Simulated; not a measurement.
# O4CaGeLi2Ba4Bi2, a composed functional: a self-consistent calculation at fixed positions

Program: an electronic-structure code (development build), plane waves with its own PAW datasets. The cell is a stack of two films. It was generated, and needn't be a real material.

## Input

Lengths are in Å, energies in eV and positions fractional. Keys for the starting density, mixing and convergence are left out.

```yaml
crystal:
  lattice:
    - [5.236959, -0.021484, -0.001388]
    - [0.222941, 5.210809, -0.010193]
    - [-0.003622, -0.026497, 13.784741]
  atoms:
    - { symbol: O, position: [0.178179, 0.325017, 0.054745] }
    - { symbol: O, position: [0.538977, 0.384353, 0.20189] }
    - { symbol: O, position: [0.691149, 0.831081, 0.086425] }
    - { symbol: O, position: [0.195956, 0.911481, 0.178646] }
    - { symbol: Ca, position: [0.028494, 0.477789, 0.192886] }
    - { symbol: Ge, position: [0.568285, 0.994503, 0.216349] }
    - { symbol: Li, position: [0.031895, 0.994257, 0.071972] }
    - { symbol: Li, position: [0.495093, 0.461203, 0.08104] }
    - { symbol: Ba, position: [0.125902, 0.513416, 0.86791] }
    - { symbol: Ba, position: [0.589501, 0.048509, 0.861879] }
    - { symbol: Ba, position: [0.646542, 0.566285, 0.396489] }
    - { symbol: Ba, position: [0.18462, 0.054679, 0.623389] }
    - { symbol: Bi, position: [0.571529, 0.574802, 0.701366] }
    - { symbol: Bi, position: [0.112883, 0.070124, 0.341632] }
kpoints:
  mp_grid: { grid: [4, 4, 2], shift: [0.5, 0.0, 0.0] }
magnetization:
  spin_polarized: false
scf:
  occupations: { method: cold, width: 0.1516 }
  lower_state_search: "off"
hamiltonian:
  pseudopotentials: { kind: paw }
  xc: { exchange: r2scan, correlation: pbe }
basis:
  ecutwfc: 500
```

## Result

- Free energy: -57490.3461 eV per cell, -4106.4533 eV per atom (its zero depends on the PAW datasets)
- Energy extrapolated to zero smearing: -57490.3394 eV per cell
- Valence electrons: 124
- k-points at the start of the run: 16
- Spin: not polarised

Electrons near each atom are the smooth valence density's integral over a sphere (radii in Å: O 0.95, Ca 1.40, Ge 1.40, Li 1.40, Ba 1.40, Bi 1.40). The spheres may overlap, only waves up to 11 Å⁻¹ are summed, and the values aren't ionic charges.

| Atom | Electrons |
|---|---|
| O 1 | 5.64 |
| O 2 | 5.66 |
| O 3 | 5.57 |
| O 4 | 5.64 |
| Ca 5 | 8.51 |
| Ge 6 | 12.89 |
| Li 7 | 3.83 |
| Li 8 | 3.88 |
| Ba 9 | 7.42 |
| Ba 10 | 7.41 |
| Ba 11 | 7.34 |
| Ba 12 | 7.36 |
| Bi 13 | 13.03 |
| Bi 14 | 12.88 |

Long-wave Fourier components of the smooth valence density, as its integral over the cell times exp(-iG·r), in electrons:

| h k l | d, Å | Re | Im |
|---|---|---|---|
| 0 0 1 | 13.785 | 12.5 | -24.6 |
| 0 0 2 | 6.892 | -32.4 | -12.4 |
| 1 0 0 | 5.233 | -10.4 | -5.38 |
| 0 1 0 | 5.212 | 5.13 | -2.69 |
| 1 0 -1 | 4.893 | 1.88 | 6.32 |
| 1 0 1 | 4.892 | -2.85 | -7.11 |
| 0 1 -1 | 4.881 | 4.02 | 14.8 |
| 0 1 1 | 4.869 | -7.88 | -17.6 |
| 0 0 3 | 4.595 | -3.33 | -1.13 |
| 1 0 -2 | 4.169 | 12.8 | -11.6 |
| 1 0 2 | 4.167 | 12.3 | 5.27 |
| 0 1 -2 | 4.165 | -7.03 | -4.12 |
| 0 1 2 | 4.149 | 2.09 | 0.84 |
| 1 1 0 | 3.766 | -9.05 | -14.3 |

This state isn't known to be the ground state.
